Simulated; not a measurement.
# Tm2Ru4, PBE: a self-consistent calculation at fixed positions

Program: an electronic-structure code (development build), plane waves with its own PAW datasets. The cell is a known structure type with other elements put in, then strained and with its atoms displaced. It was generated, and needn't be a real material.

## Input

Lengths are in Å, energies in eV and positions fractional. Keys for the starting density, mixing and convergence are left out.

```yaml
crystal:
  lattice:
    - [0.017495, 3.766451, 3.641581]
    - [3.639277, 0.022839, 3.636237]
    - [3.757291, 3.879121, -0.095175]
  atoms:
    - { symbol: Tm, position: [0.015349, 0.002796, 0.996667] }
    - { symbol: Tm, position: [0.24359, 0.239084, 0.26513] }
    - { symbol: Ru, position: [0.640533, 0.588865, 0.651724] }
    - { symbol: Ru, position: [0.078618, 0.631361, 0.636276] }
    - { symbol: Ru, position: [0.629048, 0.650063, 0.088383] }
    - { symbol: Ru, position: [0.599078, 0.190004, 0.633618] }
kpoints:
  mp_grid: { grid: [4, 4, 4], shift: [0.0, 0.0, 0.0] }
magnetization:
  spin_polarized: false
scf:
  occupations: { method: fermi_dirac }
  lower_state_search: "off"
hamiltonian:
  pseudopotentials: { kind: paw }
  xc: pbe
basis:
  ecutwfc: 420
```

## Result

- Free energy: -49337.5896 eV per cell, -8222.9316 eV per atom (its zero depends on the PAW datasets)
- Energy extrapolated to zero smearing: -49337.1794 eV per cell
- Valence electrons: 110
- k-points at the start of the run: 36
- Spin: not polarised

Electrons near each atom are the smooth valence density's integral over a sphere (radii in Å: Tm 1.40, Ru 1.40). The spheres may overlap, only waves up to 11 Å⁻¹ are summed, and the values aren't ionic charges.

| Atom | Electrons |
|---|---|
| Tm 1 | 21.04 |
| Tm 2 | 21.03 |
| Ru 3 | 15.63 |
| Ru 4 | 15.48 |
| Ru 5 | 15.39 |
| Ru 6 | 15.50 |

Long-wave Fourier components of the smooth valence density, as its integral over the cell times exp(-iG·r), in electrons:

| h k l | d, Å | Re | Im |
|---|---|---|---|
| 0 0 1 | 4.430 | 3.92 | 4.01 |
| 1 1 1 | 4.280 | 1.13 | 0.24 |
| 1 0 0 | 4.258 | 3.83 | -0.63 |
| 0 1 0 | 4.246 | -1.61 | -4.80 |
| 1 0 1 | 3.809 | -6.72 | -0.40 |
| 0 1 1 | 3.687 | 3.67 | -0.57 |
| 1 1 0 | 3.685 | -0.68 | -4.33 |
| 1 1 2 | 2.697 | 29.3 | -4.97 |
| 0 1 -1 | 2.679 | 29.6 | 11.8 |
| 1 0 -1 | 2.642 | 29.3 | 1.80 |
| 2 1 1 | 2.618 | 29.4 | -5.64 |
| 1 -1 0 | 2.603 | 30.0 | -10.4 |
| 1 2 1 | 2.572 | 30.2 | 3.72 |
| 1 0 2 | 2.327 | 25.0 | 21.3 |

This state isn't known to be the ground state.
